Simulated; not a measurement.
# SrGaHSi, r2SCAN: a self-consistent calculation at fixed positions

Program: an electronic-structure code (development build), plane waves with its own PAW datasets. The cell is strained, with displaced atoms. It was generated, and needn't be a real material.

## Input

Lengths are in Å, energies in eV and positions fractional. Keys for the starting density, mixing and convergence are left out.

```yaml
crystal:
  lattice:
    - [2.062519, 3.643786, 0.024589]
    - [-2.154488, 3.696884, -0.027805]
    - [0.062583, -0.002218, 4.944106]
  atoms:
    - { symbol: Sr, position: [0.059545, 0.965433, 0.998364] }
    - { symbol: Ga, position: [0.688977, 0.63475, 0.559685] }
    - { symbol: H, position: [0.715712, 0.693366, 0.88464] }
    - { symbol: Si, position: [0.293621, 0.315742, 0.440551] }
kpoints:
  mp_grid: { grid: [5, 5, 4], shift: [0.0, 0.0, 0.5] }
magnetization:
  spin_polarized: false
scf:
  occupations: { method: fermi_dirac, width: 0.068 }
  lower_state_search: "off"
hamiltonian:
  pseudopotentials: { kind: paw }
  xc: r2scan
basis:
  ecutwfc: 500
```

## Result

- Free energy: -8001.8568 eV per cell, -2000.4642 eV per atom (its zero depends on the PAW datasets)
- Energy extrapolated to zero smearing: -8001.8564 eV per cell
- Valence electrons: 28
- k-points at the start of the run: 50
- Spin: not polarised

Electrons near each atom are the smooth valence density's integral over a sphere (radii in Å: Sr 1.40, Ga 1.40, H 0.66, Si 1.40). The spheres may overlap, only waves up to 11 Å⁻¹ are summed, and the values aren't ionic charges.

| Atom | Electrons |
|---|---|
| Sr 1 | 8.04 |
| Ga 2 | 12.36 |
| H 3 | 0.71 |
| Si 4 | 3.37 |

Long-wave Fourier components of the smooth valence density, as the integral over the cell of the density times exp(-iG·r), in electrons:

| h k l | d, Å | Re | Im |
|---|---|---|---|
| 0 0 1 | 4.943 | -4.99 | 3.77 |
| 0 1 0 | 3.695 | -2.13 | 7.86 |
| 1 1 0 | 3.670 | -1.00 | -9.16 |
| 1 0 0 | 3.616 | 0.78 | 6.26 |
| 0 1 -1 | 2.992 | 13.7 | -1.76 |
| 1 0 1 | 2.949 | 3.57 | -9.16 |
| 1 1 -1 | 2.947 | 4.97 | 7.43 |
| 1 1 1 | 2.946 | 12.0 | 4.43 |
| 0 1 1 | 2.929 | 6.81 | -6.07 |
| 1 0 -1 | 2.889 | 11.1 | -6.74 |
| 0 0 2 | 2.471 | 9.83 | -4.55 |
| 1 2 0 | 2.139 | 10.3 | 1.78 |
| 1 -1 0 | 2.107 | 9.50 | -3.91 |
| 2 1 0 | 2.093 | 9.74 | -2.21 |

This state isn't known to be the ground state.
